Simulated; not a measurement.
# Pb4Se8Si2, r2SCAN: a self-consistent calculation at fixed positions

Program: an electronic-structure code (development build), plane waves with its own PAW datasets. The cell is a known structure type with other elements put in, at an estimated volume. It was generated, and needn't be a real material.

## Input

Lengths are in Å, energies in eV and positions fractional. Keys for the starting density, mixing and convergence are left out.

```yaml
crystal:
  lattice:
    - [0.0, 7.177598, 0.0]
    - [7.154172, -3.588799, 0.0]
    - [-2.143786, 3.588799, -8.070547]
  atoms:
    - { symbol: Pb, position: [0.41163, 0.67706, 0.8538] }
    - { symbol: Pb, position: [0.58837, 0.32294, 0.1462] }
    - { symbol: Pb, position: [0.1596, 0.03775, 0.71855] }
    - { symbol: Pb, position: [0.8404, 0.96225, 0.28145] }
    - { symbol: Se, position: [0.31214, 0.89272, 0.26844] }
    - { symbol: Se, position: [0.68786, 0.10728, 0.73156] }
    - { symbol: Se, position: [0.1258, 0.36238, 0.11078] }
    - { symbol: Se, position: [0.8742, 0.63762, 0.88922] }
    - { symbol: Se, position: [0.33087, 0.64034, 0.46476] }
    - { symbol: Se, position: [0.15529, 0.35966, 0.53524] }
    - { symbol: Se, position: [0.66913, 0.35966, 0.53524] }
    - { symbol: Se, position: [0.84471, 0.64034, 0.46476] }
    - { symbol: Si, position: [0.1553, 0.6124, 0.3018] }
    - { symbol: Si, position: [0.8447, 0.3876, 0.6982] }
kpoints:
  mp_grid: { grid: [3, 3, 3], shift: [0.0, 0.0, 0.5] }
magnetization:
  spin_polarized: false
scf:
  occupations: { method: cold, width: 0.1117 }
  lower_state_search: "off"
hamiltonian:
  pseudopotentials: { kind: paw }
  xc: r2scan
basis:
  ecutwfc: 500
```

## Result

- Free energy: -92785.9836 eV per cell, -6627.5703 eV per atom (its zero depends on the PAW datasets)
- Energy extrapolated to zero smearing: -92785.9797 eV per cell
- Valence electrons: 192
- k-points at the start of the run: 10
- Spin: not polarised

Electrons near each atom are the smooth valence density's integral over a sphere (radii in Å: Pb 1.40, Se 1.40, Si 1.40). The spheres may overlap, only waves up to 11 Å⁻¹ are summed, and the values aren't ionic charges.

| Atom | Electrons |
|---|---|
| Pb 1 | 11.76 |
| Pb 2 | 11.76 |
| Pb 3 | 11.75 |
| Pb 4 | 11.75 |
| Se 5 | 15.17 |
| Se 6 | 15.17 |
| Se 7 | 15.19 |
| Se 8 | 15.19 |
| Se 9 | 15.32 |
| Se 10 | 15.32 |
| Se 11 | 15.32 |
| Se 12 | 15.32 |
| Si 13 | 4.48 |
| Si 14 | 4.48 |

Long-wave Fourier components of the smooth valence density, as its integral over the cell times exp(-iG·r), in electrons:

| h k l | d, Å | Re | Im |
|---|---|---|---|
| 0 0 1 | 8.070 | -30.8 | 0.00 |
| 0 1 0 | 6.914 | -25.3 | 0.00 |
| 1 -1 1 | 6.181 | 7.48 | 0.00 |
| 1 0 0 | 6.181 | 7.48 | 0.00 |
| 0 1 -1 | 6.078 | 3.40 | 0.00 |
| 1 0 1 | 5.700 | -16.0 | 0.00 |
| 1 -1 0 | 5.700 | -16.0 | 0.00 |
| 0 1 1 | 4.690 | 14.4 | 0.00 |
| 1 0 -1 | 4.373 | 15.3 | 0.00 |
| 1 -1 2 | 4.373 | 15.3 | 0.00 |
| 0 0 2 | 4.035 | 0.12 | 0.00 |
| 1 1 0 | 3.971 | 3.92 | 0.00 |
| 1 -2 1 | 3.971 | 3.92 | 0.00 |
| 0 1 -2 | 3.955 | -4.79 | 0.00 |

This state isn't known to be the ground state.
